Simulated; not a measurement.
# Ca3NP, BLYP: a self-consistent calculation at fixed positions

Program: an electronic-structure code (development build), plane waves with its own PAW datasets. The cell is strained, with displaced atoms. It was generated, and needn't be a real material.

## Input

Lengths are in Å, energies in eV and positions fractional. Keys for the starting density, mixing and convergence are left out.

```yaml
crystal:
  lattice:
    - [4.983809, 0.00109, -0.157221]
    - [0.00109, 4.743862, -0.037268]
    - [-0.157221, -0.037268, 4.802622]
  atoms:
    - { symbol: Ca, position: [0.978795, 0.51132, 0.507214] }
    - { symbol: Ca, position: [0.506568, 0.99221, 0.490189] }
    - { symbol: Ca, position: [0.476741, 0.502335, 0.020841] }
    - { symbol: "N", position: [0.497595, 0.511627, 0.528878] }
    - { symbol: P, position: [0.007132, 0.010093, 0.966023] }
kpoints:
  mp_grid: { grid: [4, 4, 4], shift: [0.5, 0.0, 0.0] }
magnetization:
  spin_polarized: false
scf:
  occupations: { method: gaussian, width: 0.0574 }
  lower_state_search: "off"
hamiltonian:
  pseudopotentials: { kind: paw }
  xc: blyp
basis:
  ecutwfc: 420
```

## Result

- Free energy: -6618.4706 eV per cell, -1323.6941 eV per atom (its zero depends on the PAW datasets)
- Energy extrapolated to zero smearing: -6618.4706 eV per cell
- Valence electrons: 40
- k-points at the start of the run: 32
- Spin: not polarised

Electrons near each atom are the smooth valence density's integral over a sphere (radii in Å: Ca 1.40, N 1.02, P 1.39). The spheres may overlap, only waves up to 11 Å⁻¹ are summed, and the values aren't ionic charges.

| Atom | Electrons |
|---|---|
| Ca 1 | 8.49 |
| Ca 2 | 8.57 |
| Ca 3 | 8.54 |
| N 4 | 4.80 |
| P 5 | 4.29 |

Long-wave Fourier components of the smooth valence density, as its integral over the cell times exp(-iG·r), in electrons:

| h k l | d, Å | Re | Im |
|---|---|---|---|
| 1 0 0 | 4.976 | -8.67 | -0.03 |
| 0 0 1 | 4.795 | -8.68 | 0.52 |
| 0 1 0 | 4.743 | -8.60 | 1.13 |
| 1 0 -1 | 3.569 | 0.55 | -3.42 |
| 1 -1 0 | 3.434 | 0.30 | 0.70 |
| 1 1 0 | 3.433 | 0.18 | -0.11 |
| 0 1 -1 | 3.399 | 0.12 | -1.02 |
| 1 0 1 | 3.347 | 0.08 | -0.78 |
| 0 1 1 | 3.346 | 0.04 | -1.15 |
| 1 1 -1 | 2.868 | 14.2 | 0.77 |
| 1 -1 -1 | 2.837 | 13.9 | 0.86 |
| 1 -1 1 | 2.749 | 13.7 | 1.46 |
| 1 1 1 | 2.721 | 13.7 | 1.36 |
| 2 0 0 | 2.488 | 17.7 | 2.20 |

This state isn't known to be the ground state.
